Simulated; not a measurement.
# KAlS2O8, PBE: a self-consistent calculation at fixed positions

Program: an electronic-structure code (development build), plane waves with its own PAW datasets. The cell is a slab in vacuum. It was generated, and needn't be a real material.

## Input

Lengths are in Å, energies in eV and positions fractional. Keys for the starting density, mixing and convergence are left out.

```yaml
crystal:
  lattice:
    - [11.682433, 0.0, 0.0]
    - [-0.125633, 4.826949, 0.0]
    - [0.0, 0.0, 18.16098356]
  atoms:
    - { symbol: K, position: [0.865308, 0.724118, 0.49641827] }
    - { symbol: Al, position: [0.363439, 0.249785, 0.49940885] }
    - { symbol: S, position: [0.062661, 0.232668, 0.51637449] }
    - { symbol: S, position: [0.668571, 0.251561, 0.49549249] }
    - { symbol: O, position: [0.976949, 0.250553, 0.4545031] }
    - { symbol: O, position: [0.783639, 0.218504, 0.54659454] }
    - { symbol: O, position: [0.184378, 0.376926, 0.50394552] }
    - { symbol: O, position: [0.293131, 0.903992, 0.43300328] }
    - { symbol: O, position: [0.100301, 0.917759, 0.55510715] }
    - { symbol: O, position: [0.648604, 0.921196, 0.44745692] }
    - { symbol: O, position: [0.567532, 0.446263, 0.49811364] }
    - { symbol: O, position: [0.454537, 0.8993, 0.56699672] }
kpoints:
  mp_grid: { grid: [2, 4, 1], shift: [0.0, 0.5, 0.0] }
magnetization:
  spin_polarized: false
scf:
  occupations: { method: fermi_dirac }
hamiltonian:
  pseudopotentials: { kind: paw }
  xc: pbe
basis:
  ecutwfc: 420
efield:
  axis: 3
  dipole_correction: true
```

## Result

- Free energy: -8402.5984 eV per cell, -700.2165 eV per atom (its zero depends on the PAW datasets)
- Energy extrapolated to zero smearing: -8402.3836 eV per cell
- Valence electrons: 72
- k-points at the start of the run: 4
- Spin: not polarised

Electrons near each atom are the smooth valence density's integral over a sphere (radii in Å: K 1.40, Al 1.40, S 1.32, O 0.95). The spheres may overlap, only waves up to 11 Å⁻¹ are summed, and the values aren't ionic charges.

| Atom | Electrons |
|---|---|
| K 1 | 7.83 |
| Al 2 | 1.43 |
| S 3 | 7.23 |
| S 4 | 6.75 |
| O 5 | 5.78 |
| O 6 | 5.59 |
| O 7 | 5.71 |
| O 8 | 5.24 |
| O 9 | 5.47 |
| O 10 | 5.40 |
| O 11 | 5.69 |
| O 12 | 5.22 |

Long-wave Fourier components of the smooth valence density, as its integral over the cell times exp(-iG·r), in electrons:

| h k l | d, Å | Re | Im |
|---|---|---|---|
| 0 0 1 | 18.161 | -68.6 | 0.44 |
| 1 0 0 | 11.678 | 4.39 | 4.51 |
| 1 0 1 | 9.823 | -4.31 | -4.41 |
| 1 0 -1 | 9.823 | -4.84 | -5.18 |
| 0 0 2 | 9.081 | 59.1 | -0.77 |
| 1 0 2 | 7.168 | 4.43 | 4.75 |
| 1 0 -2 | 7.168 | 5.61 | 6.29 |
| 0 0 3 | 6.054 | -45.7 | 0.92 |
| 2 0 0 | 5.839 | -0.18 | -7.43 |
| 2 0 1 | 5.559 | 0.42 | 9.73 |
| 2 0 -1 | 5.559 | -0.03 | 5.06 |
| 1 0 3 | 5.375 | -4.46 | -5.19 |
| 1 0 -3 | 5.375 | -6.47 | -7.48 |
| 2 0 2 | 4.911 | -0.68 | -11.2 |

This state isn't known to be the ground state.
